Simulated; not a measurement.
# Ag4Cd4, PBE with spin-orbit coupling: a self-consistent calculation at fixed positions

Program: an electronic-structure code (development build), plane waves with its own PAW datasets. The cell is strained, with displaced atoms. It was generated, and needn't be a real material.

## Input

Lengths are in Å, energies in eV and positions fractional. Keys for the starting density, mixing and convergence are left out.

```yaml
crystal:
  lattice:
    - [3.441957, 0.080077, -3.380176]
    - [0.065952, 6.5103, -0.094202]
    - [3.31857, -0.014125, 3.256789]
  atoms:
    - { symbol: Ag, position: [0.99656, 0.011164, 0.992162] }
    - { symbol: Ag, position: [0.97263, 0.484915, 0.016094] }
    - { symbol: Ag, position: [0.477162, 0.959318, 0.488747] }
    - { symbol: Ag, position: [0.495254, 0.483876, 0.531222] }
    - { symbol: Cd, position: [0.03926, 0.236142, 0.491995] }
    - { symbol: Cd, position: [0.996233, 0.753992, 0.5269] }
    - { symbol: Cd, position: [0.491958, 0.208806, 0.016135] }
    - { symbol: Cd, position: [0.490816, 0.73209, 0.947021] }
kpoints:
  mp_grid: { grid: [4, 3, 4], shift: [0.0, 0.5, 0.0] }
magnetization:
  noncollinear: true
  spin_orbit: true
scf:
  occupations: { method: methfessel_paxton, width: 0.0315 }
hamiltonian:
  pseudopotentials: { kind: paw_fr }
  xc: pbe
basis:
  ecutwfc: 420
```

## Result

- Free energy: -63399.6114 eV per cell, -7924.9514 eV per atom (its zero depends on the PAW datasets)
- Energy extrapolated to zero smearing: -63399.6115 eV per cell
- Valence electrons: 156
- k-points at the start of the run: 26
- Spin: spinor wavefunctions, with every site's spin moment under 0.01 μB

Electrons near each atom are the smooth valence density's integral over a sphere (radii in Å: Ag 1.40, Cd 1.40). The spheres may overlap, only waves up to 11 Å⁻¹ are summed, and the values aren't ionic charges.

| Atom | Electrons |
|---|---|
| Ag 1 | 18.17 |
| Ag 2 | 18.08 |
| Ag 3 | 18.20 |
| Ag 4 | 18.13 |
| Cd 5 | 18.86 |
| Cd 6 | 18.83 |
| Cd 7 | 18.84 |
| Cd 8 | 18.90 |

Long-wave Fourier components of the smooth valence density, as its integral over the cell times exp(-iG·r), in electrons:

| h k l | d, Å | Re | Im |
|---|---|---|---|
| 0 1 0 | 6.507 | 4.19 | 0.33 |
| 1 0 0 | 4.821 | -0.54 | -5.23 |
| 0 0 1 | 4.649 | -0.50 | 6.89 |
| 1 1 0 | 3.939 | -3.02 | -8.76 |
| 1 -1 0 | 3.812 | 3.50 | 0.29 |
| 0 1 -1 | 3.795 | 10.2 | -2.22 |
| 0 1 1 | 3.771 | -8.56 | -7.41 |
| 1 0 1 | 3.378 | -2.29 | 2.72 |
| 1 0 -1 | 3.316 | -2.55 | 10.5 |
| 0 2 0 | 3.254 | -3.18 | -2.07 |
| 1 1 1 | 3.022 | 1.73 | 6.01 |
| 1 1 -1 | 2.989 | -1.73 | -6.81 |
| 1 -1 1 | 2.975 | -9.58 | 5.43 |
| 1 -1 -1 | 2.921 | -4.16 | -5.74 |

This state isn't known to be the ground state.
